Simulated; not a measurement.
# Ge2V2O8, r2SCAN: a self-consistent calculation at fixed positions

Program: an electronic-structure code (development build), plane waves with its own PAW datasets. The cell is a known structure type with other elements put in, at an estimated volume. It was generated, and needn't be a real material.

## Input

Lengths are in Å, energies in eV and positions fractional. Keys for the starting density, mixing and convergence are left out.

```yaml
crystal:
  lattice:
    - [4.89477211, 0.0, 0.0]
    - [0.0, 5.4912981, 0.0]
    - [-0.09073976, 0.0, 4.60032479]
  atoms:
    - { symbol: Ge, position: [0.25, 0.3175, 0.5] }
    - { symbol: Ge, position: [0.75, 0.6825, 0.5] }
    - { symbol: V, position: [0.25, 0.8221, 0.0] }
    - { symbol: V, position: [0.75, 0.1779, 0.0] }
    - { symbol: O, position: [0.901, 0.382, 0.26] }
    - { symbol: O, position: [0.599, 0.382, 0.74] }
    - { symbol: O, position: [0.099, 0.618, 0.74] }
    - { symbol: O, position: [0.401, 0.618, 0.26] }
    - { symbol: O, position: [0.438, 0.102, 0.217] }
    - { symbol: O, position: [0.062, 0.102, 0.783] }
    - { symbol: O, position: [0.562, 0.898, 0.783] }
    - { symbol: O, position: [0.938, 0.898, 0.217] }
kpoints:
  mp_grid: { grid: [4, 4, 4], shift: [0.0, 0.0, 0.5] }
magnetization:
  spin_polarized: false
scf:
  occupations: { method: fermi_dirac }
  lower_state_search: "off"
hamiltonian:
  pseudopotentials: { kind: paw }
  xc: r2scan
basis:
  ecutwfc: 500
```

## Result

- Free energy: -18991.6955 eV per cell, -1582.6413 eV per atom (its zero depends on the PAW datasets)
- Energy extrapolated to zero smearing: -18991.6190 eV per cell
- Valence electrons: 102
- k-points at the start of the run: 24
- Spin: not polarised

Electrons near each atom are the smooth valence density's integral over a sphere (radii in Å: Ge 1.40, V 1.40, O 0.95). The spheres may overlap, only waves up to 11 Å⁻¹ are summed, and the values aren't ionic charges.

| Atom | Electrons |
|---|---|
| Ge 1 | 13.17 |
| Ge 2 | 13.17 |
| V 3 | 13.71 |
| V 4 | 13.71 |
| O 5 | 5.74 |
| O 6 | 5.74 |
| O 7 | 5.74 |
| O 8 | 5.74 |
| O 9 | 5.74 |
| O 10 | 5.74 |
| O 11 | 5.74 |
| O 12 | 5.74 |

Long-wave Fourier components of the smooth valence density, as its integral over the cell times exp(-iG·r), in electrons:

| h k l | d, Å | Re | Im |
|---|---|---|---|
| 0 1 0 | 5.491 | 1.15 | 0.00 |
| 0 0 1 | 4.600 | 0.82 | 0.00 |
| 1 1 0 | 3.654 | 0.85 | 0.00 |
| 1 -1 0 | 3.654 | -0.85 | 0.00 |
| 0 1 1 | 3.526 | 20.3 | 0.00 |
| 0 1 -1 | 3.526 | 20.3 | 0.00 |
| 1 1 -1 | 2.882 | 29.8 | 0.00 |
| 1 -1 -1 | 2.882 | -29.8 | 0.00 |
| 1 1 1 | 2.841 | 29.4 | 0.00 |
| 1 -1 1 | 2.841 | -29.4 | 0.00 |
| 0 2 0 | 2.746 | -15.1 | 0.00 |
| 2 0 0 | 2.447 | -14.9 | 0.00 |
| 1 2 0 | 2.394 | 9.07 | 0.00 |
| 1 -2 0 | 2.394 | -9.07 | 0.00 |

This state isn't known to be the ground state.
